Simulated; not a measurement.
# RbIn, PBE: a self-consistent calculation at fixed positions

Program: an electronic-structure code (development build), plane waves with its own PAW datasets. The system is an isolated atom, molecule or cluster in a periodic box.

## Input

Lengths are in Å, energies in eV and positions fractional. Keys for the starting density, mixing and convergence are left out.

```yaml
crystal:
  lattice:
    - [9.101189, 0.0, 0.0]
    - [0.0, 7.923283, 0.0]
    - [0.0, 0.0, 9.00147]
  atoms:
    - { symbol: Rb, position: [0.360996, 0.222177, 0.263071] }
    - { symbol: In, position: [0.552855, 0.291925, 0.619293] }
kpoints:
  mp_grid: { grid: [1, 1, 1], shift: [0.0, 0.0, 0.0] }
magnetization:
  spin_polarized: false
scf:
  occupations: { method: fermi_dirac }
  lower_state_search: "off"
hamiltonian:
  pseudopotentials: { kind: paw }
  xc: pbe
basis:
  ecutwfc: 420
```

## Result

- Free energy: -8862.7662 eV per cell, -4431.3831 eV per atom (its zero depends on the PAW datasets)
- Energy extrapolated to zero smearing: -8862.6400 eV per cell
- Valence electrons: 22
- k-points at the start of the run: 1
- Spin: not polarised

Electrons near each atom are the smooth valence density's integral over a sphere (radii in Å: Rb 1.40, In 1.40). The spheres may overlap, only waves up to 11 Å⁻¹ are summed, and the values aren't ionic charges.

| Atom | Electrons |
|---|---|
| Rb 1 | 7.43 |
| In 2 | 11.27 |

Long-wave Fourier components of the smooth valence density, as its integral over the cell times exp(-iG·r), in electrons:

| h k l | d, Å | Re | Im |
|---|---|---|---|
| 1 0 0 | 9.101 | -16.6 | -2.13 |
| 0 0 1 | 9.002 | -9.64 | 0.36 |
| 0 1 0 | 7.923 | -1.79 | -19.0 |
| 1 0 1 | 6.400 | 0.27 | -4.73 |
| 1 0 -1 | 6.400 | 16.3 | 0.47 |
| 1 1 0 | 5.976 | 0.20 | 12.7 |
| 1 -1 0 | 5.976 | 3.71 | -16.5 |
| 0 1 1 | 5.947 | 2.47 | 5.27 |
| 0 1 -1 | 5.947 | 1.52 | 11.6 |
| 1 1 1 | 4.979 | -6.33 | 2.89 |
| 1 1 -1 | 4.979 | -1.13 | -16.1 |
| 1 -1 1 | 4.979 | 2.32 | 3.40 |
| 1 -1 -1 | 4.979 | -2.02 | 12.6 |
| 2 0 0 | 4.551 | 6.69 | -0.09 |

This state isn't known to be the ground state.
